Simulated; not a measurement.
# Hg3Ge2S8K2, r2SCAN: a self-consistent calculation at fixed positions

Program: an electronic-structure code (development build), plane waves with its own PAW datasets. The cell is strained, with displaced atoms. It was generated, and needn't be a real material.

## Input

Lengths are in Å, energies in eV and positions fractional. Keys for the starting density, mixing and convergence are left out.

```yaml
crystal:
  lattice:
    - [4.921511, 4.457107, 0.222636]
    - [4.62136, -4.112655, 0.09756]
    - [0.455578, -0.116049, -9.523644]
  atoms:
    - { symbol: Hg, position: [0.638427, 0.358404, 0.49904] }
    - { symbol: Hg, position: [0.156902, 0.840269, 0.502181] }
    - { symbol: Hg, position: [0.475514, 0.52524, 0.996382] }
    - { symbol: Ge, position: [0.100049, 0.42723, 0.269104] }
    - { symbol: Ge, position: [0.571778, 0.897684, 0.725489] }
    - { symbol: S, position: [0.231271, 0.266995, 0.459819] }
    - { symbol: S, position: [0.731357, 0.773535, 0.537473] }
    - { symbol: S, position: [0.249178, 0.275767, 0.075151] }
    - { symbol: S, position: [0.719514, 0.748267, 0.925024] }
    - { symbol: S, position: [0.761169, 0.393939, 0.254071] }
    - { symbol: S, position: [0.599558, 0.249107, 0.734148] }
    - { symbol: S, position: [0.169887, 0.769216, 0.257204] }
    - { symbol: S, position: [0.235018, 0.835541, 0.740445] }
    - { symbol: K, position: [0.633487, 0.936651, 0.225156] }
    - { symbol: K, position: [0.061008, 0.360178, 0.774493] }
kpoints:
  mp_grid: { grid: [3, 3, 2], shift: [0.5, 0.0, 0.5] }
magnetization:
  spin_polarized: false
scf:
  occupations: { method: fermi_dirac }
  lower_state_search: "off"
hamiltonian:
  pseudopotentials: { kind: paw }
  xc: r2scan
basis:
  ecutwfc: 500
```

## Result

- Free energy: -60430.1780 eV per cell, -4028.6785 eV per atom (its zero depends on the PAW datasets)
- Energy extrapolated to zero smearing: -60430.1780 eV per cell
- Valence electrons: 154
- k-points at the start of the run: 9
- Spin: not polarised

Electrons near each atom are the smooth valence density's integral over a sphere (radii in Å: Hg 1.40, Ge 1.40, S 1.32, K 1.40). The spheres may overlap, only waves up to 11 Å⁻¹ are summed, and the values aren't ionic charges.

| Atom | Electrons |
|---|---|
| Hg 1 | 18.61 |
| Hg 2 | 18.67 |
| Hg 3 | 18.66 |
| Ge 4 | 13.32 |
| Ge 5 | 13.29 |
| S 6 | 5.37 |
| S 7 | 5.35 |
| S 8 | 5.36 |
| S 9 | 5.39 |
| S 10 | 5.33 |
| S 11 | 5.44 |
| S 12 | 5.39 |
| S 13 | 5.39 |
| K 14 | 7.84 |
| K 15 | 7.83 |

Long-wave Fourier components of the smooth valence density, as its integral over the cell times exp(-iG·r), in electrons:

| h k l | d, Å | Re | Im |
|---|---|---|---|
| 0 0 1 | 9.531 | -22.2 | 0.36 |
| 1 0 0 | 6.604 | -20.2 | -4.66 |
| 0 1 0 | 6.148 | -19.4 | 4.24 |
| 1 0 -1 | 5.452 | -7.00 | 14.9 |
| 1 0 1 | 5.405 | -22.8 | -16.8 |
| 0 1 1 | 5.236 | -24.4 | 15.8 |
| 0 1 -1 | 5.100 | -7.19 | -14.1 |
| 0 0 2 | 4.766 | 8.95 | -0.95 |
| 1 1 0 | 4.764 | 9.34 | -0.42 |
| 1 1 1 | 4.289 | -7.15 | -0.31 |
| 1 -1 0 | 4.276 | -4.73 | -0.06 |
| 1 1 -1 | 4.235 | -21.1 | -1.82 |
| 1 -1 -1 | 3.940 | 23.8 | 31.2 |
| 1 0 -2 | 3.882 | -18.9 | -10.2 |

This state isn't known to be the ground state.
